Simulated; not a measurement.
# Ag4ClBr7, PBE: a self-consistent calculation at fixed positions

Program: an electronic-structure code (development build), plane waves with its own PAW datasets. The cell is a crystal's, with a point defect. It was generated, and needn't be a real material.

## Input

Lengths are in Å, energies in eV and positions fractional. Keys for the starting density, mixing and convergence are left out.

```yaml
crystal:
  lattice:
    - [4.00886, 2.443386, -6.45794]
    - [0.055325, 4.611646, 6.39294]
    - [4.074064, -2.417148, 6.508391]
  atoms:
    - { symbol: Ag, position: [0.002725, 0.004912, 0.997268] }
    - { symbol: Ag, position: [0.997445, 0.497747, 0.500925] }
    - { symbol: Ag, position: [0.499447, 0.002718, 0.499398] }
    - { symbol: Ag, position: [0.501502, 0.503745, 0.999715] }
    - { symbol: Cl, position: [0.246475, 0.249468, 0.743101] }
    - { symbol: Br, position: [0.253928, 0.759588, 0.248097] }
    - { symbol: Br, position: [0.760371, 0.255492, 0.247479] }
    - { symbol: Br, position: [0.749354, 0.744531, 0.743419] }
    - { symbol: Br, position: [0.248574, 0.24677, 0.249837] }
    - { symbol: Br, position: [0.256381, 0.752895, 0.747596] }
    - { symbol: Br, position: [0.752225, 0.25111, 0.745222] }
    - { symbol: Br, position: [0.74692, 0.744741, 0.250601] }
kpoints:
  mp_grid: { grid: [3, 3, 3], shift: [0.5, 0.0, 0.0] }
magnetization:
  spin_polarized: false
scf:
  occupations: { method: fermi_dirac, width: 0.0253 }
  lower_state_search: "off"
hamiltonian:
  pseudopotentials: { kind: paw }
  xc: pbe
total_charge: -2
basis:
  ecutwfc: 420
```

## Result

- Free energy: -50918.8655 eV per cell, -4243.2388 eV per atom (its zero depends on the PAW datasets)
- Energy extrapolated to zero smearing: -50918.8378 eV per cell
- Valence electrons: 134
- k-points at the start of the run: 14
- Spin: not polarised

Electrons near each atom are the smooth valence density's integral over a sphere (radii in Å: Ag 1.40, Cl 1.28, Br 1.40). The spheres may overlap, only waves up to 11 Å⁻¹ are summed, and the values aren't ionic charges.

| Atom | Electrons |
|---|---|
| Ag 1 | 17.88 |
| Ag 2 | 17.89 |
| Ag 3 | 17.90 |
| Ag 4 | 17.88 |
| Cl 5 | 6.16 |
| Br 6 | 6.05 |
| Br 7 | 6.04 |
| Br 8 | 6.03 |
| Br 9 | 6.05 |
| Br 10 | 6.06 |
| Br 11 | 6.06 |
| Br 12 | 6.06 |

Long-wave Fourier components of the smooth valence density, as its integral over the cell times exp(-iG·r), in electrons:

| h k l | d, Å | Re | Im |
|---|---|---|---|
| 0 0 1 | 6.624 | -0.63 | 0.63 |
| 1 0 0 | 6.612 | 0.13 | -0.21 |
| 0 1 0 | 6.562 | -0.04 | -0.96 |
| 1 -1 -1 | 6.451 | 68.5 | 0.26 |
| 1 0 -1 | 5.764 | -0.37 | -0.60 |
| 0 1 1 | 5.682 | 0.37 | 0.39 |
| 1 -1 0 | 5.603 | 0.41 | 0.01 |
| 1 1 0 | 4.071 | -0.60 | -3.26 |
| 0 1 -1 | 4.047 | -0.54 | 0.47 |
| 1 0 1 | 4.041 | 0.54 | -0.12 |
| 1 -1 -2 | 4.023 | -0.55 | -0.35 |
| 2 -1 -1 | 3.989 | -0.59 | -1.18 |
| 1 -2 -1 | 3.940 | 0.60 | 0.35 |
| 1 1 -1 | 3.479 | 56.1 | -0.53 |

This state isn't known to be the ground state.
